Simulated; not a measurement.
# Ta2S6Ag2, r2SCAN: a self-consistent calculation at fixed positions

Program: an electronic-structure code (development build), plane waves with its own PAW datasets. The cell is strained, with displaced atoms. It was generated, and needn't be a real material.

## Input

Lengths are in Å, energies in eV and positions fractional. Keys for the starting density, mixing and convergence are left out.

```yaml
crystal:
  lattice:
    - [3.349095, 0.071045, -0.02053]
    - [1.526577, -6.99026, -0.022799]
    - [0.047128, -0.013815, -7.743674]
  atoms:
    - { symbol: Ta, position: [0.285943, 0.465414, 0.75335] }
    - { symbol: Ta, position: [0.751997, 0.535127, 0.243497] }
    - { symbol: S, position: [0.939586, 0.183734, 0.756351] }
    - { symbol: S, position: [0.068206, 0.790563, 0.24102] }
    - { symbol: Ag, position: [0.011661, 0.998066, 0.50212] }
    - { symbol: Ag, position: [0.996777, 0.004889, 0.00195] }
    - { symbol: S, position: [0.723166, 0.657087, 0.582514] }
    - { symbol: S, position: [0.368143, 0.359352, 0.078596] }
    - { symbol: S, position: [0.3268, 0.343817, 0.429833] }
    - { symbol: S, position: [0.692598, 0.660027, 0.89222] }
kpoints:
  mp_grid: { grid: [6, 3, 3], shift: [0.5, 0.0, 0.0] }
magnetization:
  spin_polarized: false
scf:
  occupations: { method: gaussian, width: 0.0954 }
  lower_state_search: "off"
hamiltonian:
  pseudopotentials: { kind: paw }
  xc: r2scan
basis:
  ecutwfc: 500
```

## Result

- Free energy: -40538.1244 eV per cell, -4053.8124 eV per atom (its zero depends on the PAW datasets)
- Energy extrapolated to zero smearing: -40538.1232 eV per cell
- Valence electrons: 100
- k-points at the start of the run: 27
- Spin: not polarised

Electrons near each atom are the smooth valence density's integral over a sphere (radii in Å: Ta 1.40, S 1.32, Ag 1.40). The spheres may overlap, only waves up to 11 Å⁻¹ are summed, and the values aren't ionic charges.

| Atom | Electrons |
|---|---|
| Ta 1 | 11.27 |
| Ta 2 | 11.30 |
| S 3 | 5.59 |
| S 4 | 5.64 |
| Ag 5 | 18.05 |
| Ag 6 | 18.16 |
| S 7 | 5.48 |
| S 8 | 5.56 |
| S 9 | 5.42 |
| S 10 | 5.57 |

Long-wave Fourier components of the smooth valence density, as its integral over the cell times exp(-iG·r), in electrons:

| h k l | d, Å | Re | Im |
|---|---|---|---|
| 0 0 1 | 7.743 | 0.61 | 1.19 |
| 0 1 0 | 7.021 | 4.71 | 0.34 |
| 0 1 1 | 5.212 | 4.87 | -0.14 |
| 0 1 -1 | 5.191 | -5.76 | -0.95 |
| 0 0 2 | 3.872 | 12.5 | -1.00 |
| 0 2 0 | 3.510 | 32.0 | -1.16 |
| 0 1 2 | 3.396 | 36.7 | -1.78 |
| 0 1 -2 | 3.385 | 35.7 | -1.30 |
| 1 0 0 | 3.287 | 25.9 | 0.22 |
| 1 1 0 | 3.225 | 23.1 | 0.64 |
| 0 2 1 | 3.202 | 3.76 | -0.79 |
| 0 2 -1 | 3.192 | -2.39 | -0.93 |
| 1 0 1 | 3.038 | 5.52 | 0.45 |
| 1 0 -1 | 3.014 | -6.67 | 2.27 |

This state isn't known to be the ground state.
